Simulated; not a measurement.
# Ti12O24, PBE +U: a self-consistent calculation at fixed positions

Program: an electronic-structure code (development build), plane waves with its own PAW datasets. The cell is a crystal's, with a point defect. It was generated, and needn't be a real material.

## Input

Lengths are in Å, energies in eV and positions fractional. Keys for the starting density, mixing and convergence are left out.

```yaml
crystal:
  lattice:
    - [4.55012044, 4.55012044, 0.0]
    - [-4.55012044, 4.55012044, 0.0]
    - [0.0, 0.0, 8.80448305]
  atoms:
    - { symbol: Ti, position: [0.0, 0.0, 0.0], spin: 1.0 }
    - { symbol: Ti, position: [0.0, 0.0, 0.333333333] }
    - { symbol: Ti, position: [0.0, 0.0, 0.666666667] }
    - { symbol: Ti, position: [0.5, 0.5, 0.0] }
    - { symbol: Ti, position: [0.5, 0.5, 0.333333333] }
    - { symbol: Ti, position: [0.5, 0.5, 0.666666667] }
    - { symbol: Ti, position: [0.5, 0.0, 0.166666667] }
    - { symbol: Ti, position: [0.5, 0.0, 0.5] }
    - { symbol: Ti, position: [0.5, 0.0, 0.833333333] }
    - { symbol: Ti, position: [0.0, 0.5, 0.166666667] }
    - { symbol: Ti, position: [0.0, 0.5, 0.5] }
    - { symbol: Ti, position: [0.0, 0.5, 0.833333333] }
    - { symbol: O, position: [0.32098172, 0.0, 0.0] }
    - { symbol: O, position: [0.304, 0.0, 0.333333333] }
    - { symbol: O, position: [0.304, 0.0, 0.666666667] }
    - { symbol: O, position: [0.804, 0.5, 0.0] }
    - { symbol: O, position: [0.804, 0.5, 0.333333333] }
    - { symbol: O, position: [0.804, 0.5, 0.666666667] }
    - { symbol: O, position: [0.67901828, 0.0, 0.0] }
    - { symbol: O, position: [0.696, 0.0, 0.333333333] }
    - { symbol: O, position: [0.696, 0.0, 0.666666667] }
    - { symbol: O, position: [0.196, 0.5, 0.0] }
    - { symbol: O, position: [0.196, 0.5, 0.333333333] }
    - { symbol: O, position: [0.196, 0.5, 0.666666667] }
    - { symbol: O, position: [0.5, 0.696, 0.166666667] }
    - { symbol: O, position: [0.5, 0.696, 0.5] }
    - { symbol: O, position: [0.5, 0.696, 0.833333333] }
    - { symbol: O, position: [0.0, 0.20706898, 0.176079065] }
    - { symbol: O, position: [0.0, 0.196, 0.5] }
    - { symbol: O, position: [0.0, 0.20706898, 0.823920935] }
    - { symbol: O, position: [0.5, 0.304, 0.166666667] }
    - { symbol: O, position: [0.5, 0.304, 0.5] }
    - { symbol: O, position: [0.5, 0.304, 0.833333333] }
    - { symbol: O, position: [0.0, 0.79293102, 0.176079065] }
    - { symbol: O, position: [0.0, 0.804, 0.5] }
    - { symbol: O, position: [0.0, 0.79293102, 0.823920935] }
kpoints:
  mp_grid: { grid: [3, 3, 2], shift: [0.5, 0.5, 0.5] }
magnetization:
  spin_polarized: true
scf:
  occupations: { method: fermi_dirac, width: 0.02 }
hamiltonian:
  pseudopotentials: { kind: paw }
  xc: pbe
  hubbard:
    projectors: all-electron-ortho-atomic
    sites: [{ species: Ti, l: d, u_eff: 3.66 }]
basis:
  ecutwfc: 420
total_charge: -1
```

## Result

- Free energy: -43614.1746 eV per cell, -1211.5049 eV per atom (its zero depends on the PAW datasets)
- Energy extrapolated to zero smearing: -43614.1746 eV per cell
- Valence electrons: 289
- k-points at the start of the run: 4
- Spin: collinear

Electrons near each atom are the smooth valence density's integral over a sphere (radii in Å: Ti 1.40, O 0.95). The spheres may overlap, only waves up to 11 Å⁻¹ are summed, and the values aren't ionic charges. The spin moments are the program's own, from other spheres that don't overlap.

| Atom | Electrons | Spin moment, μB |
|---|---|---|
| Ti 1 | 11.40 | 0.68 |
| Ti 2 | 12.11 | 0.02 |
| Ti 3 | 12.11 | 0.02 |
| Ti 4 | 12.05 | 0.00 |
| Ti 5 | 12.05 | 0.00 |
| Ti 6 | 12.05 | 0.00 |
| Ti 7 | 12.31 | 0.00 |
| Ti 8 | 12.05 | 0.00 |
| Ti 9 | 12.31 | 0.00 |
| Ti 10 | 12.29 | 0.01 |
| Ti 11 | 12.05 | 0.00 |
| Ti 12 | 12.29 | 0.01 |
| O 13 | 5.87 | -0.01 |
| O 14 | 5.84 | 0.00 |
| O 15 | 5.84 | 0.00 |
| O 16 | 5.84 | 0.00 |
| O 17 | 5.84 | 0.00 |
| O 18 | 5.84 | 0.00 |
| O 19 | 5.87 | -0.01 |
| O 20 | 5.84 | 0.00 |
| O 21 | 5.84 | 0.00 |
| O 22 | 5.84 | 0.00 |
| O 23 | 5.84 | 0.00 |
| O 24 | 5.84 | 0.00 |
| O 25 | 5.83 | 0.00 |
| O 26 | 5.83 | 0.00 |
| O 27 | 5.83 | 0.00 |
| O 28 | 5.83 | 0.00 |
| O 29 | 5.84 | 0.00 |
| O 30 | 5.83 | 0.00 |
| O 31 | 5.83 | 0.00 |
| O 32 | 5.83 | 0.00 |
| O 33 | 5.83 | 0.00 |
| O 34 | 5.83 | 0.00 |
| O 35 | 5.84 | 0.00 |
| O 36 | 5.83 | 0.00 |

Long-wave Fourier components of the smooth valence density, as its integral over the cell times exp(-iG·r), in electrons:

| h k l | d, Å | Re | Im |
|---|---|---|---|
| 0 0 1 | 8.805 | -1.17 | 0.00 |
| 0 1 0 | 6.435 | -1.46 | 0.00 |
| 1 0 0 | 6.435 | -0.94 | 0.00 |
| 0 1 1 | 5.195 | -0.99 | 0.00 |
| 0 1 -1 | 5.195 | -0.99 | 0.00 |
| 1 0 1 | 5.195 | -2.15 | 0.00 |
| 1 0 -1 | 5.195 | -2.15 | 0.00 |
| 1 1 0 | 4.550 | -2.42 | 0.00 |
| 1 -1 0 | 4.550 | -2.42 | 0.00 |
| 0 0 2 | 4.402 | -2.09 | 0.00 |
| 1 1 1 | 4.042 | -1.94 | 0.00 |
| 1 1 -1 | 4.042 | -1.94 | 0.00 |
| 1 -1 1 | 4.042 | -1.94 | 0.00 |
| 1 -1 -1 | 4.042 | -1.94 | 0.00 |

This state isn't known to be the ground state.
